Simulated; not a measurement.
# Al2W2O8, r2SCAN: a self-consistent calculation at fixed positions

Program: an electronic-structure code (development build), plane waves with its own PAW datasets. The cell is strained, with displaced atoms. It was generated, and needn't be a real material.

## Input

Lengths are in Å, energies in eV and positions fractional. Keys for the starting density, mixing and convergence are left out.

```yaml
crystal:
  lattice:
    - [4.554184, 2.862868, 0.055157]
    - [4.502604, -2.780873, -0.010329]
    - [0.158778, -0.050442, -4.598995]
  atoms:
    - { symbol: Al, position: [0.267251, 0.251879, 0.514359] }
    - { symbol: Al, position: [0.742976, 0.740209, 0.487404] }
    - { symbol: W, position: [0.778221, 0.231413, 0.01166] }
    - { symbol: W, position: [0.22256, 0.764273, 0.99579] }
    - { symbol: O, position: [0.395312, 0.911006, 0.702035] }
    - { symbol: O, position: [0.092852, 0.598176, 0.285751] }
    - { symbol: O, position: [0.60982, 0.091293, 0.301589] }
    - { symbol: O, position: [0.902442, 0.389413, 0.708866] }
    - { symbol: O, position: [0.113526, 0.10692, 0.221497] }
    - { symbol: O, position: [0.887576, 0.891028, 0.783396] }
    - { symbol: O, position: [0.401336, 0.401392, 0.805604] }
    - { symbol: O, position: [0.582232, 0.602246, 0.191119] }
kpoints:
  mp_grid: { grid: [4, 4, 4], shift: [0.5, 0.5, 0.5] }
magnetization:
  spin_polarized: false
scf:
  occupations: { method: methfessel_paxton, width: 0.1032 }
  lower_state_search: "off"
hamiltonian:
  pseudopotentials: { kind: paw }
  xc: r2scan
basis:
  ecutwfc: 500
```

## Result

- Free energy: -26435.1778 eV per cell, -2202.9315 eV per atom (its zero depends on the PAW datasets)
- Energy extrapolated to zero smearing: -26435.1778 eV per cell
- Valence electrons: 82
- k-points at the start of the run: 32
- Spin: not polarised

Electrons near each atom are the smooth valence density's integral over a sphere (radii in Å: Al 1.40, W 1.40, O 0.95). The spheres may overlap, only waves up to 11 Å⁻¹ are summed, and the values aren't ionic charges.

| Atom | Electrons |
|---|---|
| Al 1 | 3.74 |
| Al 2 | 3.57 |
| W 3 | 13.56 |
| W 4 | 13.61 |
| O 5 | 5.90 |
| O 6 | 5.92 |
| O 7 | 5.92 |
| O 8 | 5.90 |
| O 9 | 5.91 |
| O 10 | 5.91 |
| O 11 | 5.89 |
| O 12 | 5.90 |

Long-wave Fourier components of the smooth valence density, as the integral over the cell of the density times exp(-iG·r), in electrons:

| h k l | d, Å | Re | Im |
|---|---|---|---|
| 1 0 0 | 4.829 | 2.93 | -0.25 |
| 0 1 0 | 4.748 | 2.35 | -0.22 |
| 0 0 1 | 4.599 | 17.5 | -0.42 |
| 1 1 0 | 4.526 | 16.4 | 0.30 |
| 0 1 1 | 3.362 | -0.72 | 0.59 |
| 1 0 -1 | 3.336 | 1.85 | -0.14 |
| 1 0 1 | 3.324 | 2.00 | -0.34 |
| 1 1 1 | 3.275 | 19.7 | -0.12 |
| 0 1 -1 | 3.247 | 0.22 | 0.34 |
| 1 1 -1 | 3.179 | 19.5 | 0.79 |
| 1 -1 0 | 2.821 | -12.2 | 0.92 |
| 2 1 0 | 2.682 | 0.21 | 0.47 |
| 1 2 0 | 2.640 | -2.10 | -0.28 |
| 1 -1 -1 | 2.429 | -3.00 | -0.03 |

This state isn't known to be the ground state.
